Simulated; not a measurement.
# KNi2In9, PBE: a self-consistent calculation at fixed positions

Program: an electronic-structure code (development build), plane waves with its own PAW datasets. The cell is strained, with displaced atoms. It was generated, and needn't be a real material.

## Input

Lengths are in Å, energies in eV and positions fractional. Keys for the starting density, mixing and convergence are left out.

```yaml
crystal:
  lattice:
    - [4.481547, 7.731663, -0.002987]
    - [-4.467426, 7.723511, -0.005344]
    - [0.001136, -0.002319, 4.30426]
  atoms:
    - { symbol: K, position: [0.00305, 0.992068, 0.038031] }
    - { symbol: Ni, position: [0.335396, 0.328552, 0.978845] }
    - { symbol: Ni, position: [0.667537, 0.659635, 0.004675] }
    - { symbol: In, position: [0.213845, 0.211227, 0.499507] }
    - { symbol: In, position: [0.790208, 0.417612, 0.493904] }
    - { symbol: In, position: [0.574753, 0.219624, 0.529841] }
    - { symbol: In, position: [0.789109, 0.781257, 0.536454] }
    - { symbol: In, position: [0.225648, 0.586373, 0.49333] }
    - { symbol: In, position: [0.419934, 0.794849, 0.488141] }
    - { symbol: In, position: [0.988395, 0.500842, 0.021734] }
    - { symbol: In, position: [0.521033, 0.495041, 0.995493] }
    - { symbol: In, position: [0.49685, 0.991047, 0.981573] }
kpoints:
  mp_grid: { grid: [3, 3, 4], shift: [0.5, 0.5, 0.5] }
magnetization:
  spin_polarized: false
scf:
  occupations: { method: fermi_dirac }
  lower_state_search: "off"
hamiltonian:
  pseudopotentials: { kind: paw }
  xc: pbe
basis:
  ecutwfc: 420
```

## Result

- Free energy: -63598.9808 eV per cell, -5299.9151 eV per atom (its zero depends on the PAW datasets)
- Energy extrapolated to zero smearing: -63598.8802 eV per cell
- Valence electrons: 162
- k-points at the start of the run: 18
- Spin: not polarised

Electrons near each atom are the smooth valence density's integral over a sphere (radii in Å: K 1.40, Ni 1.38, In 1.40). The spheres may overlap, only waves up to 11 Å⁻¹ are summed, and the values aren't ionic charges.

| Atom | Electrons |
|---|---|
| K 1 | 7.80 |
| Ni 2 | 17.55 |
| Ni 3 | 17.77 |
| In 4 | 11.43 |
| In 5 | 11.47 |
| In 6 | 11.45 |
| In 7 | 11.44 |
| In 8 | 11.39 |
| In 9 | 11.45 |
| In 10 | 11.53 |
| In 11 | 11.58 |
| In 12 | 11.54 |

Long-wave Fourier components of the smooth valence density, as its integral over the cell times exp(-iG·r), in electrons:

| h k l | d, Å | Re | Im |
|---|---|---|---|
| 1 0 0 | 7.750 | -31.6 | 1.55 |
| 0 1 0 | 7.738 | -30.9 | 0.23 |
| 1 1 0 | 7.728 | -28.4 | -4.03 |
| 1 -1 0 | 4.474 | 21.5 | -4.90 |
| 2 1 0 | 4.468 | 22.1 | 0.42 |
| 1 2 0 | 4.461 | 20.6 | 1.78 |
| 0 0 1 | 4.304 | 8.46 | 2.62 |
| 2 0 0 | 3.875 | -4.66 | 1.65 |
| 0 2 0 | 3.869 | -5.24 | 1.46 |
| 2 2 0 | 3.864 | -1.91 | 3.31 |
| 0 1 -1 | 3.763 | -13.3 | -0.89 |
| 1 0 -1 | 3.763 | -9.31 | 7.83 |
| 1 0 1 | 3.763 | -11.3 | -2.72 |
| 1 1 -1 | 3.762 | -6.83 | 1.96 |

This state isn't known to be the ground state.
